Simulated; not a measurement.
# Rb2Cu4O4, a composed functional: a self-consistent calculation at fixed positions

Program: an electronic-structure code (development build), plane waves with its own PAW datasets. The cell is a known structure type with other elements put in, then strained and with its atoms displaced. It was generated, and needn't be a real material.

## Input

Lengths are in Å, energies in eV and positions fractional. Keys for the starting density, mixing and convergence are left out.

```yaml
crystal:
  lattice:
    - [-0.139758, 6.653753, 0.013722]
    - [5.947287, -0.127588, 0.004251]
    - [2.900316, 3.25292, -4.865826]
  atoms:
    - { symbol: Rb, position: [0.388063, 0.116346, 0.785207] }
    - { symbol: Rb, position: [0.632384, 0.872095, 0.239241] }
    - { symbol: Cu, position: [0.496994, 0.507233, 0.024973] }
    - { symbol: Cu, position: [0.024941, 0.502211, 0.966438] }
    - { symbol: O, position: [0.830499, 0.251583, 0.431891] }
    - { symbol: O, position: [0.234916, 0.267657, 0.439724] }
    - { symbol: O, position: [0.182051, 0.712018, 0.569436] }
    - { symbol: O, position: [0.736849, 0.673374, 0.621618] }
    - { symbol: Cu, position: [0.997694, 0.00193, 0.462593] }
    - { symbol: Cu, position: [0.998342, 0.479726, 0.5071] }
kpoints:
  mp_grid: { grid: [3, 4, 4], shift: [0.0, 0.0, 0.0] }
magnetization:
  spin_polarized: false
scf:
  occupations: { method: methfessel_paxton, width: 0.0221 }
  lower_state_search: "off"
hamiltonian:
  pseudopotentials: { kind: paw }
  xc: { exchange: { b88: 0.38, rpw86: 0.62 }, correlation: pbe }
basis:
  ecutwfc: 420
```

## Result

- Free energy: -35455.7547 eV per cell, -3545.5755 eV per atom (its zero depends on the PAW datasets)
- Energy extrapolated to zero smearing: -35455.7547 eV per cell
- Valence electrons: 118
- k-points at the start of the run: 26
- Spin: not polarised

Electrons near each atom are the smooth valence density's integral over a sphere (radii in Å: Rb 1.40, Cu 1.40, O 0.95). The spheres may overlap, only waves up to 11 Å⁻¹ are summed, and the values aren't ionic charges.

| Atom | Electrons |
|---|---|
| Rb 1 | 7.51 |
| Rb 2 | 7.49 |
| Cu 3 | 18.36 |
| Cu 4 | 18.27 |
| O 5 | 5.54 |
| O 6 | 5.52 |
| O 7 | 5.53 |
| O 8 | 5.54 |
| Cu 9 | 18.67 |
| Cu 10 | 18.47 |

Long-wave Fourier components of the smooth valence density, as its integral over the cell times exp(-iG·r), in electrons:

| h k l | d, Å | Re | Im |
|---|---|---|---|
| 1 0 0 | 5.504 | 29.6 | -2.18 |
| 1 0 1 | 5.483 | -32.4 | -0.81 |
| 0 1 0 | 5.078 | -29.2 | -1.77 |
| 0 1 1 | 5.071 | -29.1 | -3.04 |
| 0 0 1 | 4.875 | -17.3 | -0.59 |
| 1 -1 0 | 4.528 | 0.01 | 6.43 |
| 1 1 1 | 4.341 | -1.84 | -5.75 |
| 2 0 1 | 3.325 | 7.66 | -5.84 |
| 1 -1 -1 | 3.320 | -10.9 | 8.93 |
| 1 -1 1 | 3.315 | 12.9 | -10.1 |
| 1 1 0 | 3.248 | -9.71 | -1.50 |
| 1 1 2 | 3.236 | 9.42 | -2.96 |
| 0 2 1 | 2.972 | 25.5 | -3.45 |
| 1 0 -1 | 2.925 | -37.7 | -3.89 |

This state isn't known to be the ground state.
